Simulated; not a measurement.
# F6KYCs2, Hartree-Fock: a self-consistent calculation at fixed positions

Program: an electronic-structure code (development build), plane waves with its own PAW datasets. The cell is strained, with displaced atoms. It was generated, and needn't be a real material.

## Input

Lengths are in Å, energies in eV and positions fractional. Keys for the starting density, mixing and convergence are left out.

```yaml
crystal:
  lattice:
    - [0.043546, 4.917836, 4.899966]
    - [4.949437, 0.076247, 4.867264]
    - [4.95319, 4.888888, 0.072494]
  atoms:
    - { symbol: F, position: [0.751965, 0.208417, 0.221689] }
    - { symbol: F, position: [0.24611, 0.748173, 0.241028] }
    - { symbol: F, position: [0.228549, 0.776532, 0.789236] }
    - { symbol: F, position: [0.787392, 0.207953, 0.794425] }
    - { symbol: F, position: [0.249396, 0.200798, 0.782545] }
    - { symbol: F, position: [0.762736, 0.799795, 0.227336] }
    - { symbol: K, position: [0.531994, 0.495186, 0.479287] }
    - { symbol: "Y", position: [0.987988, 0.991904, 0.007613] }
    - { symbol: Cs, position: [0.248338, 0.253665, 0.241494] }
    - { symbol: Cs, position: [0.748208, 0.744683, 0.748901] }
kpoints:
  mp_grid: { grid: [2, 2, 2], shift: [0, 0, 0] }
magnetization:
  spin_polarized: false
scf:
  occupations: { method: fermi_dirac }
hamiltonian:
  pseudopotentials: { kind: paw }
  xc: hf
basis:
  ecutwfc: 420
```

## Result

The hybrid ran on the mesh above. Its free energy and density were then corrected to a 3×3×3 mesh, by adding the change that a PBE run showed between the two meshes.

- Free energy: -21354.6061 eV per cell, -2135.4606 eV per atom (its zero depends on the PAW datasets)
- Valence electrons: 80
- k-points at the start of the run: 8
- Spin: not polarised

Electrons near each atom are the smooth valence density's integral over a sphere (radii in Å: F 0.96, K 1.40, Y 1.40, Cs 1.40). The spheres may overlap, only waves up to 11 Å⁻¹ are summed, and the values aren't ionic charges.

| Atom | Electrons |
|---|---|
| F 1 | 6.84 |
| F 2 | 6.81 |
| F 3 | 6.83 |
| F 4 | 6.87 |
| F 5 | 6.81 |
| F 6 | 6.87 |
| K 7 | 7.82 |
| Y 8 | 9.06 |
| Cs 9 | 6.65 |
| Cs 10 | 6.65 |

Long-wave Fourier components of the smooth valence density, as its integral over the cell times exp(-iG·r), in electrons:

| h k l | d, Å | Re | Im |
|---|---|---|---|
| 1 1 1 | 5.710 | 10.4 | 0.82 |
| 1 0 0 | 5.643 | 4.28 | 1.78 |
| 0 0 1 | 5.597 | 8.68 | -1.73 |
| 0 1 0 | 5.591 | 9.27 | 0.56 |
| 0 1 1 | 4.929 | 17.5 | 0.49 |
| 1 0 1 | 4.864 | 17.1 | 1.44 |
| 1 1 0 | 4.846 | 17.0 | 1.97 |
| 1 1 2 | 3.479 | 9.99 | 1.79 |
| 2 1 1 | 3.471 | 7.53 | 4.98 |
| 1 2 1 | 3.470 | 10.6 | 1.36 |
| 1 -1 0 | 3.446 | 7.78 | 1.11 |
| 1 0 -1 | 3.442 | 7.58 | -2.22 |
| 0 1 -1 | 3.397 | 9.09 | -2.33 |
| 1 2 2 | 2.985 | -1.93 | -1.37 |

This state isn't known to be the ground state.
